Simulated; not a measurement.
# Cd, PBEsol: a self-consistent calculation at fixed positions

Program: an electronic-structure code (development build), plane waves with its own PAW datasets. The system is an isolated atom, molecule or cluster in a periodic box.

## Input

Lengths are in Å, energies in eV and positions fractional. Keys for the starting density, mixing and convergence are left out.

```yaml
crystal:
  lattice:
    - [9.837201, 0.0, 0.0]
    - [0.0, 9.573535, 0.0]
    - [0.0, 0.0, 9.861663]
  atoms:
    - { symbol: Cd, position: [0.315521, 0.816183, 0.538879] }
kpoints:
  mp_grid: { grid: [1, 1, 1], shift: [0.0, 0.0, 0.0] }
magnetization:
  spin_polarized: false
scf:
  occupations: { method: fermi_dirac }
  lower_state_search: "off"
hamiltonian:
  pseudopotentials: { kind: paw }
  xc: pbesol
basis:
  ecutwfc: 420
```

## Result

- Free energy: -8182.8693 eV per cell, -8182.8693 eV per atom (its zero depends on the PAW datasets)
- Energy extrapolated to zero smearing: -8182.8693 eV per cell
- Valence electrons: 20
- k-points at the start of the run: 1
- Spin: not polarised

Electrons near each atom are the smooth valence density's integral over a sphere (radii in Å: Cd 1.40). The spheres may overlap, only waves up to 11 Å⁻¹ are summed, and the values aren't ionic charges.

| Atom | Electrons |
|---|---|
| Cd 1 | 18.61 |

Long-wave Fourier components of the smooth valence density, as its integral over the cell times exp(-iG·r), in electrons:

| h k l | d, Å | Re | Im |
|---|---|---|---|
| 0 0 1 | 9.862 | -18.6 | 4.63 |
| 1 0 0 | 9.837 | -7.66 | -17.5 |
| 0 1 0 | 9.573 | 7.71 | 17.5 |
| 1 0 1 | 6.965 | 11.2 | 14.5 |
| 1 0 -1 | 6.965 | 3.06 | 18.1 |
| 0 1 1 | 6.869 | -11.2 | -14.5 |
| 0 1 -1 | 6.869 | -3.13 | -18.0 |
| 1 1 0 | 6.861 | 12.4 | -13.5 |
| 1 -1 0 | 6.861 | -18.3 | -0.08 |
| 1 1 1 | 5.632 | -8.42 | 15.5 |
| 1 1 -1 | 5.632 | -14.7 | 9.70 |
| 1 -1 1 | 5.632 | 17.1 | -4.19 |
| 1 -1 -1 | 5.632 | 17.1 | 4.33 |
| 0 0 2 | 4.931 | 15.0 | -7.97 |

This state isn't known to be the ground state.
